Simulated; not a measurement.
# GdCuGa3, r2SCAN: a self-consistent calculation at fixed positions

Program: an electronic-structure code (development build), plane waves with its own PAW datasets. The cell is strained, with displaced atoms. It was generated, and needn't be a real material.

## Input

Lengths are in Å, energies in eV and positions fractional. Keys for the starting density, mixing and convergence are left out.

```yaml
crystal:
  lattice:
    - [0.055893, 4.11965, 0.042515]
    - [4.026797, 0.055893, -0.128365]
    - [2.205466, 2.033414, -5.304239]
  atoms:
    - { symbol: Gd, position: [0.125313, 0.135042, 0.795867] }
    - { symbol: Cu, position: [0.560509, 0.495303, 0.966629] }
    - { symbol: Ga, position: [0.842797, 0.360316, 0.278702] }
    - { symbol: Ga, position: [0.319798, 0.860841, 0.287548] }
    - { symbol: Ga, position: [0.782213, 0.686691, 0.546853] }
kpoints:
  mp_grid: { grid: [5, 5, 4], shift: [0.5, 0.0, 0.5] }
magnetization:
  spin_polarized: false
scf:
  occupations: { method: gaussian, width: 0.0105 }
  lower_state_search: standard
hamiltonian:
  pseudopotentials: { kind: paw }
  xc: r2scan
basis:
  ecutwfc: 500
```

## Result

- Free energy: -27341.6633 eV per cell, -5468.3327 eV per atom (its zero depends on the PAW datasets)
- Energy extrapolated to zero smearing: -27341.6633 eV per cell
- Valence electrons: 76
- k-points at the start of the run: 50
- Spin: not polarised

Electrons near each atom are the smooth valence density's integral over a sphere (radii in Å: Gd 1.40, Cu 1.40, Ga 1.40). The spheres may overlap, only waves up to 11 Å⁻¹ are summed, and the values aren't ionic charges.

| Atom | Electrons |
|---|---|
| Gd 1 | 15.88 |
| Cu 2 | 18.82 |
| Ga 3 | 12.18 |
| Ga 4 | 12.26 |
| Ga 5 | 12.65 |

Long-wave Fourier components of the smooth valence density, as its integral over the cell times exp(-iG·r), in electrons:

| h k l | d, Å | Re | Im |
|---|---|---|---|
| 0 0 1 | 5.253 | 5.57 | -1.18 |
| 1 0 0 | 3.863 | -2.65 | 6.42 |
| 0 1 1 | 3.836 | -3.56 | -9.15 |
| 1 0 1 | 3.805 | -10.3 | -1.02 |
| 0 1 0 | 3.677 | -11.7 | -0.39 |
| 1 1 1 | 2.918 | 15.1 | -9.31 |
| 1 -1 0 | 2.836 | 12.9 | -13.3 |
| 0 1 2 | 2.727 | -12.7 | 12.9 |
| 1 0 -1 | 2.697 | -14.8 | -7.57 |
| 1 0 2 | 2.639 | -9.72 | 14.8 |
| 0 0 2 | 2.626 | -3.66 | 12.7 |
| 1 1 2 | 2.585 | 12.1 | 28.2 |
| 0 1 -1 | 2.561 | -12.9 | -12.0 |
| 1 -1 -1 | 2.561 | 12.4 | -29.1 |

This state isn't known to be the ground state.
